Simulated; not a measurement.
# Au2O6Cs2, r2SCAN: a self-consistent calculation at fixed positions

Program: an electronic-structure code (development build), plane waves with its own PAW datasets. The cell is a known structure type with other elements put in, at an estimated volume. It was generated, and needn't be a real material.

## Input

Lengths are in Å, energies in eV and positions fractional. Keys for the starting density, mixing and convergence are left out.

```yaml
crystal:
  lattice:
    - [0.0, 6.397643, 0.0]
    - [6.397643, 0.0, 0.0]
    - [3.198822, 3.198822, -4.661815]
  atoms:
    - { symbol: Au, position: [0.0, 0.0, 0.0] }
    - { symbol: Au, position: [0.5, 0.5, 0.0] }
    - { symbol: O, position: [0.222, 0.222, 0.0] }
    - { symbol: O, position: [0.222, 0.778, 0.0] }
    - { symbol: O, position: [0.778, 0.778, 0.0] }
    - { symbol: O, position: [0.778, 0.222, 0.0] }
    - { symbol: O, position: [0.7122, 0.7122, 0.5756] }
    - { symbol: O, position: [0.2878, 0.2878, 0.4244] }
    - { symbol: Cs, position: [0.75, 0.25, 0.5] }
    - { symbol: Cs, position: [0.25, 0.75, 0.5] }
kpoints:
  mp_grid: { grid: [4, 4, 4], shift: [0.0, 0.0, 0.5] }
magnetization:
  spin_polarized: false
scf:
  occupations: { method: fermi_dirac }
  lower_state_search: "off"
hamiltonian:
  pseudopotentials: { kind: paw }
  xc: r2scan
basis:
  ecutwfc: 500
```

## Result

- Free energy: -41095.0280 eV per cell, -4109.5028 eV per atom (its zero depends on the PAW datasets)
- Energy extrapolated to zero smearing: -41094.6934 eV per cell
- Valence electrons: 92
- k-points at the start of the run: 11
- Spin: not polarised

Electrons near each atom are the smooth valence density's integral over a sphere (radii in Å: Au 1.40, O 0.95, Cs 1.40). The spheres may overlap, only waves up to 11 Å⁻¹ are summed, and the values aren't ionic charges.

| Atom | Electrons |
|---|---|
| Au 1 | 17.98 |
| Au 2 | 17.69 |
| O 3 | 5.45 |
| O 4 | 5.45 |
| O 5 | 5.45 |
| O 6 | 5.45 |
| O 7 | 5.46 |
| O 8 | 5.46 |
| Cs 9 | 6.68 |
| Cs 10 | 6.68 |

Long-wave Fourier components of the smooth valence density, as its integral over the cell times exp(-iG·r), in electrons:

| h k l | d, Å | Re | Im |
|---|---|---|---|
| 0 1 0 | 5.275 | 1.25 | 0.00 |
| 0 1 1 | 5.275 | 1.25 | 0.00 |
| 1 0 0 | 5.275 | 1.25 | 0.00 |
| 1 0 1 | 5.275 | 1.25 | 0.00 |
| 0 0 1 | 4.662 | 31.0 | 0.00 |
| 1 1 1 | 4.524 | 30.3 | 0.00 |
| 1 -1 0 | 4.524 | 30.3 | 0.00 |
| 1 1 0 | 3.247 | 23.7 | 0.00 |
| 1 1 2 | 3.247 | 23.7 | 0.00 |
| 1 -1 1 | 3.247 | 23.7 | 0.00 |
| 1 -1 -1 | 3.247 | 23.7 | 0.00 |
| 0 2 1 | 3.199 | 22.9 | 0.00 |
| 2 0 1 | 3.199 | 22.9 | 0.00 |
| 0 1 -1 | 2.796 | 8.26 | 0.00 |

This state isn't known to be the ground state.
